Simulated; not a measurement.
# Sc4Cd12, LDA: a self-consistent calculation at fixed positions

Program: an electronic-structure code (development build), plane waves with its own PAW datasets. The cell is a slab in vacuum. It was generated, and needn't be a real material.

## Input

Lengths are in Å, energies in eV and positions fractional. Keys for the starting density, mixing and convergence are left out.

```yaml
crystal:
  lattice:
    - [6.416878, 0.0, 0.0]
    - [0.029277, 4.933727, 0.0]
    - [0.0, 0.0, 26.21795027]
  atoms:
    - { symbol: Sc, position: [0.751583, 0.223495, 0.46291637] }
    - { symbol: Sc, position: [0.194716, 0.229188, 0.67579464] }
    - { symbol: Sc, position: [0.748577, 0.753594, 0.32448267] }
    - { symbol: Sc, position: [0.238073, 0.764489, 0.53218859] }
    - { symbol: Cd, position: [0.998378, 0.231844, 0.35234058] }
    - { symbol: Cd, position: [0.468211, 0.257731, 0.57417613] }
    - { symbol: Cd, position: [0.013174, 0.758698, 0.42575742] }
    - { symbol: Cd, position: [0.487089, 0.744039, 0.64391792] }
    - { symbol: Cd, position: [0.242743, 0.254557, 0.46492046] }
    - { symbol: Cd, position: [0.741347, 0.258292, 0.67362753] }
    - { symbol: Cd, position: [0.484375, 0.728261, 0.42731144] }
    - { symbol: Cd, position: [0.996263, 0.759065, 0.64261641] }
    - { symbol: Cd, position: [0.496451, 0.246824, 0.35800289] }
    - { symbol: Cd, position: [0.977681, 0.240385, 0.57237581] }
    - { symbol: Cd, position: [0.222122, 0.744053, 0.32420536] }
    - { symbol: Cd, position: [0.738928, 0.745894, 0.53592211] }
kpoints:
  mp_grid: { grid: [3, 4, 1], shift: [0.0, 0.5, 0.0] }
magnetization:
  spin_polarized: false
scf:
  occupations: { method: fermi_dirac }
  lower_state_search: "off"
hamiltonian:
  pseudopotentials: { kind: paw }
  xc: lda
efield:
  axis: 3
  dipole_correction: true
  amplitude: -0.151
basis:
  ecutwfc: 420
```

## Result

- Free energy: -105769.5139 eV per cell, -6610.5946 eV per atom (its zero depends on the PAW datasets)
- Energy extrapolated to zero smearing: -105769.3141 eV per cell
- Valence electrons: 284
- k-points at the start of the run: 6
- Spin: not polarised

Electrons near each atom are the smooth valence density's integral over a sphere (radii in Å: Sc 1.40, Cd 1.40). The spheres may overlap, only waves up to 11 Å⁻¹ are summed, and the values aren't ionic charges.

| Atom | Electrons |
|---|---|
| Sc 1 | 9.37 |
| Sc 2 | 9.41 |
| Sc 3 | 9.36 |
| Sc 4 | 9.41 |
| Cd 5 | 18.78 |
| Cd 6 | 18.77 |
| Cd 7 | 18.81 |
| Cd 8 | 18.73 |
| Cd 9 | 18.80 |
| Cd 10 | 18.74 |
| Cd 11 | 18.79 |
| Cd 12 | 18.81 |
| Cd 13 | 18.75 |
| Cd 14 | 18.80 |
| Cd 15 | 18.74 |
| Cd 16 | 18.77 |

Long-wave Fourier components of the smooth valence density, as its integral over the cell times exp(-iG·r), in electrons:

| h k l | d, Å | Re | Im |
|---|---|---|---|
| 0 0 1 | 26.218 | -208 | -0.57 |
| 0 0 2 | 13.109 | 47.7 | -0.04 |
| 0 0 3 | 8.739 | 66.5 | 1.17 |
| 0 0 4 | 6.554 | -66.3 | -1.03 |
| 1 0 0 | 6.417 | 5.95 | -4.78 |
| 1 0 1 | 6.233 | -22.6 | 2.27 |
| 1 0 -1 | 6.233 | 17.5 | 5.96 |
| 1 0 2 | 5.763 | 19.1 | -1.36 |
| 1 0 -2 | 5.763 | -26.2 | -3.85 |
| 0 0 5 | 5.244 | -1.15 | -0.85 |
| 1 0 3 | 5.172 | -4.63 | 2.42 |
| 1 0 -3 | 5.172 | 14.9 | -0.17 |
| 0 1 0 | 4.934 | 2.54 | 0.12 |
| 0 1 1 | 4.849 | 8.94 | -0.60 |

This state isn't known to be the ground state.
